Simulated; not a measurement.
# Rb2B2H8, PBE: a self-consistent calculation at fixed positions

Program: an electronic-structure code (development build), plane waves with its own PAW datasets. The cell is strained, with displaced atoms. It was generated, and needn't be a real material.

## Input

Lengths are in Å, energies in eV and positions fractional. Keys for the starting density, mixing and convergence are left out.

```yaml
crystal:
  lattice:
    - [-0.010694, 4.976776, -0.01158]
    - [5.019099, -0.010694, -0.019107]
    - [2.51912, 2.492082, -3.920496]
  atoms:
    - { symbol: Rb, position: [0.237172, 0.231331, 0.542718] }
    - { symbol: Rb, position: [0.769, 0.773305, 0.458185] }
    - { symbol: B, position: [0.497974, 0.00262, 0.00262] }
    - { symbol: B, position: [0.00122, 0.496776, 0.993788] }
    - { symbol: H, position: [0.456481, 0.208246, 0.845614] }
    - { symbol: H, position: [0.799466, 0.299913, 0.15257] }
    - { symbol: H, position: [0.696649, 0.958691, 0.844333] }
    - { symbol: H, position: [0.056025, 0.554573, 0.151229] }
    - { symbol: H, position: [0.545445, 0.038734, 0.158618] }
    - { symbol: H, position: [0.205382, 0.451258, 0.843526] }
    - { symbol: H, position: [0.29763, 0.798925, 0.152012] }
    - { symbol: H, position: [0.947123, 0.703557, 0.846226] }
kpoints:
  mp_grid: { grid: [4, 4, 5], shift: [0.5, 0.5, 0.0] }
magnetization:
  spin_polarized: false
scf:
  occupations: { method: fermi_dirac }
  lower_state_search: "off"
hamiltonian:
  pseudopotentials: { kind: paw }
  xc: pbe
basis:
  ecutwfc: 420
```

## Result

- Free energy: -6972.5740 eV per cell, -581.0478 eV per atom (its zero depends on the PAW datasets)
- Energy extrapolated to zero smearing: -6972.5740 eV per cell
- Valence electrons: 32
- k-points at the start of the run: 40
- Spin: not polarised

Electrons near each atom are the smooth valence density's integral over a sphere (radii in Å: Rb 1.40, B 1.15, H 0.66). The spheres may overlap, only waves up to 11 Å⁻¹ are summed, and the values aren't ionic charges.

| Atom | Electrons |
|---|---|
| Rb 1 | 7.58 |
| Rb 2 | 7.59 |
| B 3 | 4.44 |
| B 4 | 4.33 |
| H 5 | 0.93 |
| H 6 | 0.95 |
| H 7 | 0.93 |
| H 8 | 0.87 |
| H 9 | 0.95 |
| H 10 | 0.93 |
| H 11 | 0.93 |
| H 12 | 0.91 |

Long-wave Fourier components of the smooth valence density, as its integral over the cell times exp(-iG·r), in electrons:

| h k l | d, Å | Re | Im |
|---|---|---|---|
| 0 1 1 | 4.237 | 1.65 | -0.25 |
| 0 1 0 | 4.208 | 1.55 | -0.07 |
| 1 0 1 | 4.206 | 1.84 | -0.01 |
| 1 0 0 | 4.188 | 1.08 | -0.09 |
| 0 0 1 | 3.905 | -2.66 | 0.09 |
| 1 -1 0 | 3.542 | 3.01 | -0.02 |
| 1 1 1 | 3.526 | 3.00 | -0.40 |
| 1 1 2 | 2.628 | -10.6 | -2.04 |
| 1 -1 -1 | 2.626 | -10.7 | -2.16 |
| 1 -1 1 | 2.621 | -10.5 | 2.22 |
| 1 1 0 | 2.606 | -10.5 | 2.41 |
| 0 2 1 | 2.510 | 8.76 | -0.15 |
| 2 0 1 | 2.488 | 8.58 | -0.22 |
| 0 1 2 | 2.318 | -2.05 | -0.09 |

This state isn't known to be the ground state.
